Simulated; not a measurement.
# TbO4BrBi2, a composed functional +U: a self-consistent calculation at fixed positions

Program: an electronic-structure code (development build), plane waves with its own PAW datasets. The cell is disordered. It was generated, and needn't be a real material.

## Input

Lengths are in Å, energies in eV and positions fractional. Keys for the starting density, mixing and convergence are left out.

```yaml
crystal:
  lattice:
    - [5.370344, -0.229343, -0.435989]
    - [-0.472012, 5.215844, -0.09256]
    - [-0.234696, 0.422701, 5.134682]
  atoms:
    - { symbol: Tb, position: [0.470154, 0.281197, 0.502229] }
    - { symbol: O, position: [0.025553, 0.345365, 0.185088] }
    - { symbol: O, position: [0.108233, 0.078616, 0.829193] }
    - { symbol: O, position: [0.439979, 0.098211, 0.013187] }
    - { symbol: O, position: [0.78266, 0.162242, 0.942818] }
    - { symbol: Br, position: [0.757123, 0.805201, 0.706826] }
    - { symbol: Bi, position: [0.335724, 0.632596, 0.958632] }
    - { symbol: Bi, position: [0.993924, 0.86594, 0.254594] }
kpoints:
  mp_grid: { grid: [4, 4, 4], shift: [0.0, 0.0, 0.5] }
magnetization:
  spin_polarized: false
scf:
  occupations: { method: methfessel_paxton, width: 0.1103 }
hamiltonian:
  pseudopotentials: { kind: paw }
  xc:
    exchange: { pbe: { weight: 1.0, kappa: 0.528, mu: 0.1085 } }
    correlation: pbe
  hubbard:
    projectors: all-electron-ortho-atomic
    sites: [{ species: Tb, l: f, u_eff: 3.29 }]
basis:
  ecutwfc: 420
```

## Result

- Free energy: -39123.5673 eV per cell, -4890.4459 eV per atom (its zero depends on the PAW datasets)
- Energy extrapolated to zero smearing: -39123.5671 eV per cell
- Valence electrons: 80
- k-points at the start of the run: 32
- Spin: not polarised

Electrons near each atom are the smooth valence density's integral over a sphere (radii in Å: Tb 1.40, O 0.95, Br 1.40, Bi 1.40). The spheres may overlap, only waves up to 11 Å⁻¹ are summed, and the values aren't ionic charges.

| Atom | Electrons |
|---|---|
| Tb 1 | 16.67 |
| O 2 | 5.40 |
| O 3 | 5.41 |
| O 4 | 5.39 |
| O 5 | 5.37 |
| Br 6 | 6.23 |
| Bi 7 | 12.75 |
| Bi 8 | 12.70 |

Eigenvalues of the Hubbard occupation matrices (for one spin):

- Tb 1 4f: 0.01 0.03 0.25 1.00 1.00 1.00 1.00

Long-wave Fourier components of the smooth valence density, as its integral over the cell times exp(-iG·r), in electrons:

| h k l | d, Å | Re | Im |
|---|---|---|---|
| 1 0 0 | 5.307 | -3.71 | -8.44 |
| 0 1 0 | 5.186 | 7.49 | -7.84 |
| 0 0 1 | 5.107 | 9.29 | -2.28 |
| 1 -1 0 | 3.961 | 9.57 | -6.29 |
| 1 0 -1 | 3.926 | 9.53 | 5.75 |
| 0 1 1 | 3.737 | 4.68 | 9.44 |
| 0 1 -1 | 3.548 | 1.60 | 8.66 |
| 1 1 0 | 3.500 | 9.77 | 17.7 |
| 1 0 1 | 3.475 | 7.01 | -15.7 |
| 1 -1 -1 | 3.349 | -6.52 | 18.5 |
| 1 1 -1 | 2.950 | 2.39 | -11.8 |
| 1 -1 1 | 2.949 | -16.4 | 19.1 |
| 1 1 1 | 2.828 | 11.0 | -9.89 |
| 2 0 0 | 2.654 | 15.1 | 9.60 |

This state isn't known to be the ground state.
